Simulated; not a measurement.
# CeSn2Ni2, PBE0: a self-consistent calculation at fixed positions

Program: an electronic-structure code (development build), plane waves with its own PAW datasets. The cell is strained, with displaced atoms. It was generated, and needn't be a real material.

## Input

Lengths are in Å, energies in eV and positions fractional. Keys for the starting density, mixing and convergence are left out.

```yaml
crystal:
  lattice:
    - [0.005528, 4.463818, 0.004216]
    - [4.580144, 0.005528, -0.038513]
    - [2.336853, 2.229854, -5.157221]
  atoms:
    - { symbol: Ce, position: [0.989104, 0.02121, 0.003177] }
    - { symbol: Sn, position: [0.354119, 0.397923, 0.265745] }
    - { symbol: Sn, position: [0.654367, 0.622835, 0.743487] }
    - { symbol: Ni, position: [0.754827, 0.231901, 0.501755] }
    - { symbol: Ni, position: [0.223423, 0.746921, 0.539749] }
kpoints:
  mp_grid: { grid: [3, 3, 2], shift: [0, 0, 0] }
magnetization:
  spin_polarized: false
scf:
  occupations: { method: fermi_dirac }
hamiltonian:
  pseudopotentials: { kind: paw }
  xc: pbe0
basis:
  ecutwfc: 420
```

## Result

The hybrid ran on the mesh above. Its free energy and density were then corrected to a 5×4×4 mesh, by adding the change that a PBE run showed between the two meshes.

- Free energy: -30309.7972 eV per cell, -6061.9594 eV per atom (its zero depends on the PAW datasets)
- Valence electrons: 76
- k-points at the start of the run: 10
- Spin: not polarised

Electrons near each atom are the smooth valence density's integral over a sphere (radii in Å: Ce 1.40, Sn 1.40, Ni 1.38). The spheres may overlap, only waves up to 11 Å⁻¹ are summed, and the values aren't ionic charges.

| Atom | Electrons |
|---|---|
| Ce 1 | 9.08 |
| Sn 2 | 12.43 |
| Sn 3 | 12.51 |
| Ni 4 | 17.68 |
| Ni 5 | 17.72 |

Long-wave Fourier components of the smooth valence density, as the integral over the cell of the density times exp(-iG·r), in electrons:

| h k l | d, Å | Re | Im |
|---|---|---|---|
| 0 0 1 | 5.139 | -25.4 | 4.11 |
| 0 1 1 | 4.210 | -10.5 | 0.42 |
| 0 1 0 | 4.157 | -7.34 | 0.18 |
| 1 0 0 | 4.097 | -2.14 | 0.99 |
| 1 0 1 | 4.091 | -8.18 | 1.17 |
| 1 1 1 | 3.200 | -6.28 | -2.64 |
| 1 -1 0 | 3.193 | -6.53 | 1.58 |
| 0 1 2 | 2.766 | 23.7 | -3.66 |
| 1 1 2 | 2.730 | 28.2 | -3.45 |
| 1 -1 -1 | 2.728 | 24.0 | 3.82 |
| 0 1 -1 | 2.721 | 15.9 | -0.43 |
| 1 0 -1 | 2.720 | 10.7 | -0.79 |
| 1 0 2 | 2.716 | 10.3 | -0.06 |
| 1 1 0 | 2.704 | 28.1 | 3.37 |

This state isn't known to be the ground state. Spin polarisation was switched off, and a magnetic state may lie much lower.
